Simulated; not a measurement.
# Dy4Pb2Pd4, PBE: a self-consistent calculation at fixed positions

Program: an electronic-structure code (development build), plane waves with its own PAW datasets. The cell is strained, with displaced atoms. It was generated, and needn't be a real material.

## Input

Lengths are in Å, energies in eV and positions fractional. Keys for the starting density, mixing and convergence are left out.

```yaml
crystal:
  lattice:
    - [7.811128, -0.013792, 0.015875]
    - [-0.013792, 7.865979, 0.015469]
    - [0.007491, 0.007299, 3.703031]
  atoms:
    - { symbol: Dy, position: [0.164525, 0.663836, 0.527941] }
    - { symbol: Dy, position: [0.329512, 0.174041, 0.509611] }
    - { symbol: Dy, position: [0.825234, 0.333781, 0.497787] }
    - { symbol: Dy, position: [0.676138, 0.833599, 0.506576] }
    - { symbol: Pb, position: [0.002975, 0.995685, 0.010396] }
    - { symbol: Pb, position: [0.496074, 0.504119, 0.001292] }
    - { symbol: Pd, position: [0.37074, 0.87309, 0.001534] }
    - { symbol: Pd, position: [0.126666, 0.367849, 0.979382] }
    - { symbol: Pd, position: [0.615583, 0.121982, 0.006246] }
    - { symbol: Pd, position: [0.871121, 0.632567, 0.991659] }
kpoints:
  mp_grid: { grid: [3, 3, 5], shift: [0.5, 0.5, 0.0] }
magnetization:
  spin_polarized: false
scf:
  occupations: { method: fermi_dirac }
  lower_state_search: "off"
hamiltonian:
  pseudopotentials: { kind: paw }
  xc: pbe
basis:
  ecutwfc: 420
```

## Result

- Free energy: -94119.1001 eV per cell, -9411.9100 eV per atom (its zero depends on the PAW datasets)
- Energy extrapolated to zero smearing: -94117.5358 eV per cell
- Valence electrons: 180
- k-points at the start of the run: 23
- Spin: not polarised

Electrons near each atom are the smooth valence density's integral over a sphere (radii in Å: Dy 1.40, Pb 1.40, Pd 1.40). The spheres may overlap, only waves up to 11 Å⁻¹ are summed, and the values aren't ionic charges.

| Atom | Electrons |
|---|---|
| Dy 1 | 17.95 |
| Dy 2 | 17.96 |
| Dy 3 | 17.91 |
| Dy 4 | 17.95 |
| Pb 5 | 12.06 |
| Pb 6 | 12.06 |
| Pd 7 | 17.33 |
| Pd 8 | 17.35 |
| Pd 9 | 17.34 |
| Pd 10 | 17.36 |

Long-wave Fourier components of the smooth valence density, as its integral over the cell times exp(-iG·r), in electrons:

| h k l | d, Å | Re | Im |
|---|---|---|---|
| 0 1 0 | 7.866 | 0.16 | 0.51 |
| 1 0 0 | 7.811 | -0.04 | -0.55 |
| 1 -1 0 | 5.552 | -21.9 | -1.52 |
| 1 1 0 | 5.533 | -26.1 | 1.98 |
| 0 2 0 | 3.933 | -13.8 | 0.59 |
| 2 0 0 | 3.905 | -13.9 | -0.24 |
| 0 0 1 | 3.703 | 14.4 | 4.93 |
| 1 -2 0 | 3.518 | 4.27 | -0.60 |
| 1 2 0 | 3.508 | -6.96 | 1.55 |
| 2 -1 0 | 3.503 | -1.89 | 0.03 |
| 2 1 0 | 3.493 | 4.10 | -1.06 |
| 0 1 1 | 3.355 | 0.16 | -1.56 |
| 1 0 1 | 3.351 | 2.22 | 0.28 |
| 0 1 -1 | 3.345 | 3.14 | 4.35 |

This state isn't known to be the ground state.
